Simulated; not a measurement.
# PLiS4Zn, Hartree-Fock: a self-consistent calculation at fixed positions

Program: an electronic-structure code (development build), plane waves with its own PAW datasets. The cell is strained, with displaced atoms. It was generated, and needn't be a real material.

## Input

Lengths are in Å, energies in eV and positions fractional. Keys for the starting density, mixing and convergence are left out.

```yaml
crystal:
  lattice:
    - [-0.014449, 5.743981, -0.02131]
    - [5.709429, -0.014449, -0.058143]
    - [2.892653, 2.881318, -4.490484]
  atoms:
    - { symbol: P, position: [0.714948, 0.220673, 0.533493] }
    - { symbol: Li, position: [0.51265, 0.541062, 0.957939] }
    - { symbol: S, position: [0.409717, 0.974822, 0.749238] }
    - { symbol: S, position: [0.071984, 0.110873, 0.348825] }
    - { symbol: S, position: [0.845279, 0.27937, 0.788136] }
    - { symbol: S, position: [0.637102, 0.616507, 0.274772] }
    - { symbol: Zn, position: [0.012538, 0.024523, 0.982623] }
kpoints:
  mp_grid: { grid: [2, 2, 3], shift: [0, 0, 0] }
magnetization:
  spin_polarized: false
scf:
  occupations: { method: fermi_dirac }
hamiltonian:
  pseudopotentials: { kind: paw }
  xc: hf
basis:
  ecutwfc: 420
```

## Result

The hybrid ran on the mesh above. Its free energy and density were then corrected to a 4×4×4 mesh, by adding the change that a PBE run showed between the two meshes.

- Free energy: -7778.9764 eV per cell, -1111.2823 eV per atom (its zero depends on the PAW datasets)
- Valence electrons: 44
- k-points at the start of the run: 8
- Spin: not polarised

Electrons near each atom are the smooth valence density's integral over a sphere (radii in Å: P 1.39, Li 1.40, S 1.32, Zn 1.40). The spheres may overlap, only waves up to 11 Å⁻¹ are summed, and the values aren't ionic charges.

| Atom | Electrons |
|---|---|
| P 1 | 5.93 |
| Li 2 | 2.66 |
| S 3 | 6.18 |
| S 4 | 5.45 |
| S 5 | 5.76 |
| S 6 | 5.38 |
| Zn 7 | 11.81 |

Long-wave Fourier components of the smooth valence density, as the integral over the cell of the density times exp(-iG·r), in electrons:

| h k l | d, Å | Re | Im |
|---|---|---|---|
| 0 1 1 | 4.850 | 10.4 | 6.81 |
| 1 0 1 | 4.843 | 7.13 | -3.28 |
| 1 0 0 | 4.810 | 7.05 | 5.18 |
| 0 1 0 | 4.761 | 11.8 | -7.51 |
| 0 0 1 | 4.450 | 6.93 | 2.99 |
| 1 -1 0 | 4.059 | 9.57 | 1.49 |
| 1 1 1 | 4.038 | 7.39 | -1.30 |
| 1 1 2 | 3.020 | 16.0 | 8.99 |
| 1 -1 -1 | 3.013 | 9.16 | 9.55 |
| 1 -1 1 | 2.985 | 9.30 | -7.68 |
| 1 1 0 | 2.962 | 12.0 | -10.2 |
| 2 0 1 | 2.872 | 1.90 | 1.53 |
| 0 2 1 | 2.854 | 4.59 | -0.33 |
| 0 1 2 | 2.655 | 6.86 | 0.50 |

This state isn't known to be the ground state.
